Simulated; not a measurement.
# Li2Be2Si2O6, PBE: a self-consistent calculation at fixed positions

Program: an electronic-structure code (development build), plane waves with its own PAW datasets. The cell is a known structure type with other elements put in, then strained and with its atoms displaced. It was generated, and needn't be a real material.

## Input

Lengths are in Å, energies in eV and positions fractional. Keys for the starting density, mixing and convergence are left out.

```yaml
crystal:
  lattice:
    - [4.964254, -0.084925, -0.060686]
    - [2.361147, 4.276034, -0.054482]
    - [1.855201, 1.505261, 5.668735]
  atoms:
    - { symbol: Li, position: [0.744866, 0.13059, 0.168129] }
    - { symbol: Li, position: [0.25296, 0.878554, 0.834626] }
    - { symbol: Be, position: [0.362578, 0.7159, 0.348663] }
    - { symbol: Be, position: [0.655723, 0.263667, 0.650629] }
    - { symbol: Si, position: [0.075959, 0.403852, 0.265289] }
    - { symbol: Si, position: [0.926541, 0.594783, 0.726214] }
    - { symbol: O, position: [0.131248, 0.685795, 0.207561] }
    - { symbol: O, position: [0.872023, 0.309398, 0.802068] }
    - { symbol: O, position: [0.328657, 0.093541, 0.258439] }
    - { symbol: O, position: [0.670304, 0.898543, 0.737962] }
    - { symbol: O, position: [0.257137, 0.600651, 0.653641] }
    - { symbol: O, position: [0.73797, 0.426798, 0.343832] }
kpoints:
  mp_grid: { grid: [4, 4, 3], shift: [0.0, 0.5, 0.0] }
magnetization:
  spin_polarized: false
scf:
  occupations: { method: fermi_dirac }
  lower_state_search: "off"
hamiltonian:
  pseudopotentials: { kind: paw }
  xc: pbe
basis:
  ecutwfc: 420
```

## Result

- Free energy: -5277.7954 eV per cell, -439.8163 eV per atom (its zero depends on the PAW datasets)
- Energy extrapolated to zero smearing: -5277.7834 eV per cell
- Valence electrons: 54
- k-points at the start of the run: 24
- Spin: not polarised

Electrons near each atom are the smooth valence density's integral over a sphere (radii in Å: Li 1.40, Be 1.31, Si 1.40, O 0.95). The spheres may overlap, only waves up to 11 Å⁻¹ are summed, and the values aren't ionic charges.

| Atom | Electrons |
|---|---|
| Li 1 | 3.06 |
| Li 2 | 3.15 |
| Be 3 | 3.50 |
| Be 4 | 3.16 |
| Si 5 | 8.50 |
| Si 6 | 8.45 |
| O 7 | 6.02 |
| O 8 | 6.01 |
| O 9 | 6.00 |
| O 10 | 6.02 |
| O 11 | 5.91 |
| O 12 | 5.94 |

Long-wave Fourier components of the smooth valence density, as its integral over the cell times exp(-iG·r), in electrons:

| h k l | d, Å | Re | Im |
|---|---|---|---|
| 0 0 1 | 5.700 | -3.38 | -0.20 |
| 1 0 0 | 4.339 | 4.01 | -0.11 |
| 0 1 0 | 4.173 | -4.74 | 0.83 |
| 1 1 1 | 3.996 | -1.47 | 0.10 |
| 1 1 0 | 3.916 | 1.62 | -0.70 |
| 0 1 1 | 3.870 | 0.71 | -0.32 |
| 1 0 1 | 3.728 | -3.54 | 0.28 |
| 1 0 -1 | 3.230 | 8.27 | -0.10 |
| 0 1 -1 | 3.021 | 8.14 | -1.30 |
| 1 1 2 | 2.868 | 17.3 | 0.15 |
| 0 0 2 | 2.850 | -22.7 | 0.13 |
| 1 1 -1 | 2.780 | 0.17 | -0.39 |
| 0 1 2 | 2.695 | 4.62 | -0.90 |
| 1 0 2 | 2.562 | -7.69 | 0.33 |

This state isn't known to be the ground state.
